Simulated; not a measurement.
# WSr2O6Co, a composed functional: a self-consistent calculation at fixed positions

Program: an electronic-structure code (development build), plane waves with its own PAW datasets. The cell matches entry 1541622 of the Crystallography Open Database, at 1.018 times its volume per atom.

## Input

Lengths are in Å, energies in eV and positions fractional. Keys for the starting density, mixing and convergence are left out.

```yaml
crystal:
  lattice:
    - [0.0, 3.97497519, 3.97497519]
    - [3.97497519, 0.0, 3.97497519]
    - [3.97497519, 3.97497519, 0.0]
  atoms:
    - { symbol: W, position: [0.0, 0.0, 0.0] }
    - { symbol: Sr, position: [0.25, 0.25, 0.25] }
    - { symbol: Sr, position: [0.75, 0.75, 0.75] }
    - { symbol: O, position: [0.75, 0.25, 0.25] }
    - { symbol: O, position: [0.25, 0.75, 0.25] }
    - { symbol: O, position: [0.25, 0.75, 0.75] }
    - { symbol: O, position: [0.75, 0.25, 0.75] }
    - { symbol: O, position: [0.25, 0.25, 0.75] }
    - { symbol: O, position: [0.75, 0.75, 0.25] }
    - { symbol: Co, position: [0.5, 0.5, 0.5] }
kpoints:
  mp_grid: { grid: [4, 4, 4], shift: [0.0, 0.0, 0.0] }
magnetization:
  spin_polarized: false
scf:
  occupations: { method: fermi_dirac, width: 0.0874 }
  lower_state_search: "off"
hamiltonian:
  pseudopotentials: { kind: paw }
  xc: { exchange: { rpbe: 0.5, slater: 0.5 }, correlation: pbe }
basis:
  ecutwfc: 420
```

## Result

- Free energy: -25612.5560 eV per cell, -2561.2556 eV per atom (its zero depends on the PAW datasets)
- Energy extrapolated to zero smearing: -25612.5079 eV per cell
- Valence electrons: 87
- k-points at the start of the run: 8
- Spin: not polarised

Electrons near each atom are the smooth valence density's integral over a sphere (radii in Å: W 1.40, Sr 1.40, O 0.95, Co 1.39). The spheres may overlap, only waves up to 11 Å⁻¹ are summed, and the values aren't ionic charges.

| Atom | Electrons |
|---|---|
| W 1 | 13.04 |
| Sr 2 | 8.01 |
| Sr 3 | 8.01 |
| O 4 | 5.67 |
| O 5 | 5.67 |
| O 6 | 5.67 |
| O 7 | 5.67 |
| O 8 | 5.67 |
| O 9 | 5.67 |
| Co 10 | 17.19 |

Long-wave Fourier components of the smooth valence density, as its integral over the cell times exp(-iG·r), in electrons:

| h k l | d, Å | Re | Im |
|---|---|---|---|
| 0 0 1 | 4.590 | -4.53 | 0.00 |
| 0 1 0 | 4.590 | -4.53 | 0.00 |
| 1 0 0 | 4.590 | -4.53 | 0.00 |
| 1 1 1 | 4.590 | -4.53 | 0.00 |
| 0 1 1 | 3.975 | 21.2 | 0.00 |
| 1 0 1 | 3.975 | 21.2 | 0.00 |
| 1 1 0 | 3.975 | 21.2 | 0.00 |
| 1 2 1 | 2.811 | 18.6 | 0.00 |
| 2 1 1 | 2.811 | 18.6 | 0.00 |
| 0 1 -1 | 2.811 | 18.6 | 0.00 |
| 1 0 -1 | 2.811 | 18.6 | 0.00 |
| 1 1 2 | 2.811 | 18.6 | 0.00 |
| 1 -1 0 | 2.811 | 18.6 | 0.00 |
| 0 1 2 | 2.397 | -5.66 | 0.00 |

This state isn't known to be the ground state.
